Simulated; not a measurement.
# Cs2PdC2, HSE06: a self-consistent calculation at fixed positions

Program: an electronic-structure code (development build), plane waves with its own PAW datasets. The cell is strained, with displaced atoms. It was generated, and needn't be a real material.

## Input

Lengths are in Å, energies in eV and positions fractional. Keys for the starting density, mixing and convergence are left out.

```yaml
crystal:
  lattice:
    - [2.779844, 4.897374, 0.124245]
    - [-2.61449, 4.801907, 0.267909]
    - [-0.135336, 0.213285, 5.566054]
  atoms:
    - { symbol: Cs, position: [0.331264, 0.337489, 0.268736] }
    - { symbol: Cs, position: [0.670295, 0.669335, 0.722008] }
    - { symbol: Pd, position: [0.988183, 0.013953, 0.997078], spin: 1.0 }
    - { symbol: C, position: [0.004789, 0.006912, 0.385046] }
    - { symbol: C, position: [0.993961, 0.00595, 0.619635] }
kpoints:
  mp_grid: { grid: [2, 2, 2], shift: [0, 0, 0] }
magnetization:
  spin_polarized: true
scf:
  occupations: { method: fermi_dirac }
hamiltonian:
  pseudopotentials: { kind: paw }
  xc: hse06
basis:
  ecutwfc: 420
```

## Result

The hybrid ran on the mesh above. Its free energy and density were then corrected to a 4×4×3 mesh, by adding the change that a PBE run showed between the two meshes.

- Free energy: -18828.3006 eV per cell, -3765.6601 eV per atom (its zero depends on the PAW datasets)
- Valence electrons: 44
- k-points at the start of the run: 8
- Spin: collinear, with every site's spin moment under 0.01 μB

Electrons near each atom are the smooth valence density's integral over a sphere (radii in Å: Cs 1.40, Pd 1.40, C 1.06). The spheres may overlap, only waves up to 11 Å⁻¹ are summed, and the values aren't ionic charges.

| Atom | Electrons |
|---|---|
| Cs 1 | 6.70 |
| Cs 2 | 6.71 |
| Pd 3 | 17.41 |
| C 4 | 4.09 |
| C 5 | 4.11 |

Long-wave Fourier components of the smooth valence density, as its integral over the cell times exp(-iG·r), in electrons:

| h k l | d, Å | Re | Im |
|---|---|---|---|
| 0 0 1 | 5.547 | 8.81 | 0.32 |
| 1 1 0 | 4.836 | 16.2 | -0.30 |
| 1 0 0 | 4.783 | 16.4 | 1.18 |
| 0 1 0 | 4.632 | 16.1 | -1.46 |
| 1 1 1 | 3.799 | 17.4 | 0.32 |
| 0 1 1 | 3.712 | 2.52 | -0.75 |
| 1 0 -1 | 3.636 | 17.1 | 0.41 |
| 1 0 1 | 3.609 | 2.42 | 1.11 |
| 1 1 -1 | 3.509 | 3.04 | 0.01 |
| 0 1 -1 | 3.417 | 15.9 | -1.62 |
| 2 1 0 | 2.813 | 20.4 | 0.37 |
| 0 0 2 | 2.773 | 6.69 | 0.13 |
| 1 2 0 | 2.721 | 19.4 | -1.62 |
| 1 -1 0 | 2.693 | 19.0 | 1.96 |

This state isn't known to be the ground state.
